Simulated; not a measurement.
# Pb2Br2F2, PBE: a self-consistent calculation at fixed positions

Program: an electronic-structure code (development build), plane waves with its own PAW datasets. The cell is strained, with displaced atoms. It was generated, and needn't be a real material.

## Input

Lengths are in Å, energies in eV and positions fractional. Keys for the starting density, mixing and convergence are left out.

```yaml
crystal:
  lattice:
    - [3.938569, -0.08018, 0.169723]
    - [-0.08018, 4.117941, -0.00538]
    - [0.308181, -0.009769, 7.893573]
  atoms:
    - { symbol: Pb, position: [0.052531, 0.472983, 0.212076] }
    - { symbol: Pb, position: [0.44977, 0.071083, 0.777925] }
    - { symbol: Br, position: [0.000397, 0.478558, 0.662125] }
    - { symbol: Br, position: [0.439265, 0.001317, 0.371819] }
    - { symbol: F, position: [0.504292, 0.479605, 0.035972] }
    - { symbol: F, position: [0.949608, 0.018177, 0.998106] }
kpoints:
  mp_grid: { grid: [5, 5, 3], shift: [0.0, 0.5, 0.5] }
magnetization:
  spin_polarized: false
scf:
  occupations: { method: fermi_dirac, width: 0.0512 }
  lower_state_search: "off"
hamiltonian:
  pseudopotentials: { kind: paw }
  xc: pbe
basis:
  ecutwfc: 420
```

## Result

- Free energy: -30999.1343 eV per cell, -5166.5224 eV per atom (its zero depends on the PAW datasets)
- Energy extrapolated to zero smearing: -30999.1343 eV per cell
- Valence electrons: 56
- k-points at the start of the run: 38
- Spin: not polarised

Electrons near each atom are the smooth valence density's integral over a sphere (radii in Å: Pb 1.40, Br 1.40, F 0.96). The spheres may overlap, only waves up to 11 Å⁻¹ are summed, and the values aren't ionic charges.

| Atom | Electrons |
|---|---|
| Pb 1 | 11.87 |
| Pb 2 | 11.85 |
| Br 3 | 6.18 |
| Br 4 | 6.14 |
| F 5 | 6.69 |
| F 6 | 6.65 |

Long-wave Fourier components of the smooth valence density, as its integral over the cell times exp(-iG·r), in electrons:

| h k l | d, Å | Re | Im |
|---|---|---|---|
| 0 0 1 | 7.873 | 11.1 | -0.53 |
| 0 1 0 | 4.115 | -0.68 | -7.86 |
| 0 0 2 | 3.937 | -7.40 | -3.08 |
| 1 0 0 | 3.927 | -0.01 | -5.31 |
| 0 1 -1 | 3.647 | -3.70 | -13.8 |
| 0 1 1 | 3.647 | 1.40 | 9.54 |
| 1 0 1 | 3.635 | -0.23 | -7.11 |
| 1 0 -1 | 3.404 | 1.73 | 10.6 |
| 1 0 2 | 2.901 | 0.24 | -1.82 |
| 1 -1 0 | 2.899 | -6.50 | -0.76 |
| 0 1 -2 | 2.845 | 1.95 | -9.78 |
| 0 1 2 | 2.845 | 1.73 | 15.5 |
| 1 1 0 | 2.786 | -8.01 | 2.29 |
| 1 -1 1 | 2.776 | 17.1 | 1.25 |

This state isn't known to be the ground state.
